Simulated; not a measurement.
# Sc4Ag2, PBEsol: a self-consistent calculation at fixed positions

Program: an electronic-structure code (development build), plane waves with its own PAW datasets. The cell is a known structure type with other elements put in, then strained and with its atoms displaced. It was generated, and needn't be a real material.

## Input

Lengths are in Å, energies in eV and positions fractional. Keys for the starting density, mixing and convergence are left out.

```yaml
crystal:
  lattice:
    - [2.575641, 4.246254, -0.060964]
    - [-2.398112, 4.143757, 0.039041]
    - [-0.123485, -0.015629, 6.006113]
  atoms:
    - { symbol: Sc, position: [0.010705, 0.996546, 0.000675] }
    - { symbol: Sc, position: [0.002712, 0.006764, 0.498126] }
    - { symbol: Ag, position: [0.32833, 0.33336, 0.256302] }
    - { symbol: Ag, position: [0.661386, 0.678601, 0.755377] }
    - { symbol: Sc, position: [0.323368, 0.349203, 0.754119] }
    - { symbol: Sc, position: [0.672295, 0.660057, 0.253516] }
kpoints:
  mp_grid: { grid: [4, 4, 3], shift: [0.5, 0.5, 0.5] }
magnetization:
  spin_polarized: false
scf:
  occupations: { method: gaussian, width: 0.1535 }
  lower_state_search: "off"
hamiltonian:
  pseudopotentials: { kind: paw }
  xc: pbesol
basis:
  ecutwfc: 420
```

## Result

- Free energy: -23490.8020 eV per cell, -3915.1337 eV per atom (its zero depends on the PAW datasets)
- Energy extrapolated to zero smearing: -23490.7455 eV per cell
- Valence electrons: 82
- k-points at the start of the run: 24
- Spin: not polarised

Electrons near each atom are the smooth valence density's integral over a sphere (radii in Å: Sc 1.40, Ag 1.40). The spheres may overlap, only waves up to 11 Å⁻¹ are summed, and the values aren't ionic charges.

| Atom | Electrons |
|---|---|
| Sc 1 | 9.51 |
| Sc 2 | 9.52 |
| Ag 3 | 18.20 |
| Ag 4 | 18.19 |
| Sc 5 | 9.53 |
| Sc 6 | 9.53 |

Long-wave Fourier components of the smooth valence density, as its integral over the cell times exp(-iG·r), in electrons:

| h k l | d, Å | Re | Im |
|---|---|---|---|
| 0 0 1 | 6.002 | -0.06 | -0.15 |
| 1 0 0 | 4.354 | -6.67 | -1.30 |
| 0 1 0 | 4.198 | -7.22 | 0.63 |
| 1 1 0 | 4.192 | -7.93 | -0.64 |
| 1 0 -1 | 3.589 | 11.6 | 0.97 |
| 0 1 1 | 3.493 | -12.9 | 1.55 |
| 1 0 1 | 3.463 | -11.5 | -0.49 |
| 1 1 -1 | 3.443 | -11.1 | -0.42 |
| 1 1 1 | 3.431 | 11.1 | -0.52 |
| 0 1 -1 | 3.389 | 12.8 | 0.60 |
| 0 0 2 | 3.001 | -25.3 | 2.54 |
| 1 0 -2 | 2.515 | 26.0 | 0.91 |
| 1 -1 0 | 2.484 | 42.2 | 1.59 |
| 2 1 0 | 2.480 | 42.3 | -0.45 |

This state isn't known to be the ground state.
